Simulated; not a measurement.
# Nb, PBE: a self-consistent calculation at fixed positions

Program: an electronic-structure code (development build), plane waves with its own PAW datasets. The system is an isolated atom, molecule or cluster in a periodic box.

## Input

Lengths are in Å, energies in eV and positions fractional. Keys for the starting density, mixing and convergence are left out.

```yaml
crystal:
  lattice:
    - [10.529059, 0.0, 0.0]
    - [0.0, 10.544144, 0.0]
    - [0.0, 0.0, 10.471656]
  atoms:
    - { symbol: Nb, position: [0.5, 0.5, 0.5], spin: 5.0 }
kpoints:
  mp_grid: { grid: [1, 1, 1], shift: [0.0, 0.0, 0.0] }
magnetization:
  spin_polarized: true
scf:
  occupations: { method: cold, width: 0.0158 }
hamiltonian:
  pseudopotentials: { kind: paw }
  xc: pbe
basis:
  ecutwfc: 420
```

## Result

- Free energy: -4545.3008 eV per cell, -4545.3008 eV per atom (its zero depends on the PAW datasets)
- Energy extrapolated to zero smearing: -4545.3008 eV per cell
- Valence electrons: 13
- k-points at the start of the run: 1 (the crystal's symmetry wasn't imposed)
- Spin: collinear
- Total spin moment of the cell: about 5.0 μB

Electrons near each atom are the smooth valence density's integral over a sphere (radii in Å: Nb 1.40). The spheres may overlap, only waves up to 11 Å⁻¹ are summed, and the values aren't ionic charges. The spin moments are the program's own, from other spheres that don't overlap.

| Atom | Electrons | Spin moment, μB |
|---|---|---|
| Nb 1 | 11.09 | 4.99 |

Long-wave Fourier components of the smooth valence density, as its integral over the cell times exp(-iG·r), in electrons:

| h k l | d, Å | Re | Im |
|---|---|---|---|
| 0 1 0 | 10.544 | -12.2 | 0.00 |
| 1 0 0 | 10.529 | -12.2 | 0.00 |
| 0 0 1 | 10.472 | -12.2 | 0.00 |
| 1 1 0 | 7.450 | 11.5 | 0.00 |
| 1 -1 0 | 7.450 | 11.4 | 0.00 |
| 0 1 1 | 7.430 | 11.4 | 0.00 |
| 0 1 -1 | 7.430 | 11.5 | 0.00 |
| 1 0 1 | 7.425 | 11.4 | 0.00 |
| 1 0 -1 | 7.425 | 11.5 | 0.00 |
| 1 1 1 | 6.071 | -10.8 | 0.00 |
| 1 1 -1 | 6.071 | -10.9 | 0.00 |
| 1 -1 1 | 6.071 | -10.8 | 0.00 |
| 1 -1 -1 | 6.071 | -10.7 | 0.00 |
| 0 2 0 | 5.272 | 10.3 | 0.00 |

This state isn't known to be the ground state.
